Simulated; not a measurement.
# WZn, r2SCAN: a self-consistent calculation at fixed positions

Program: an electronic-structure code (development build), plane waves with its own PAW datasets. The cell is a known structure type with other elements put in, at an estimated volume. It was generated, and needn't be a real material.

## Input

Lengths are in Å, energies in eV and positions fractional. Keys for the starting density, mixing and convergence are left out.

```yaml
crystal:
  lattice:
    - [3.146575, 0.0, 0.0]
    - [-1.573287, 2.725017, 0.0]
    - [0.0, 0.0, 3.075062]
  atoms:
    - { symbol: W, position: [0.0, 0.0, 0.0] }
    - { symbol: Zn, position: [0.66667, 0.33333, 0.5] }
kpoints:
  mp_grid: { grid: [7, 7, 6], shift: [0.0, 0.0, 0.0] }
magnetization:
  spin_polarized: false
scf:
  occupations: { method: cold, width: 0.0846 }
  lower_state_search: "off"
hamiltonian:
  pseudopotentials: { kind: paw }
  xc: r2scan
basis:
  ecutwfc: 500
```

## Result

- Free energy: -13719.4083 eV per cell, -6859.7041 eV per atom (its zero depends on the PAW datasets)
- Energy extrapolated to zero smearing: -13719.4084 eV per cell
- Valence electrons: 26
- k-points at the start of the run: 32
- Spin: not polarised

Electrons near each atom are the smooth valence density's integral over a sphere (radii in Å: W 1.40, Zn 1.40). The spheres may overlap, only waves up to 11 Å⁻¹ are summed, and the values aren't ionic charges.

| Atom | Electrons |
|---|---|
| W 1 | 12.79 |
| Zn 2 | 12.72 |

Long-wave Fourier components of the smooth valence density, as its integral over the cell times exp(-iG·r), in electrons:

| h k l | d, Å | Re | Im |
|---|---|---|---|
| 0 0 1 | 3.075 | -1.02 | 0.00 |
| 0 1 0 | 2.725 | 2.57 | -6.91 |
| 1 0 0 | 2.725 | 2.57 | 6.91 |
| 1 -1 0 | 2.725 | 2.57 | -6.91 |
| 0 1 1 | 2.039 | 7.22 | 5.54 |
| 0 1 -1 | 2.039 | 7.22 | 5.54 |
| 1 0 1 | 2.039 | 7.22 | -5.54 |
| 1 0 -1 | 2.039 | 7.22 | -5.54 |
| 1 -1 1 | 2.039 | 7.22 | 5.54 |
| 1 -1 -1 | 2.039 | 7.22 | 5.54 |
| 1 1 0 | 1.573 | 7.26 | 0.00 |
| 1 -2 0 | 1.573 | 7.26 | 0.00 |
| 2 -1 0 | 1.573 | 7.26 | 0.00 |
| 0 0 2 | 1.538 | 6.89 | 0.00 |

This state isn't known to be the ground state.
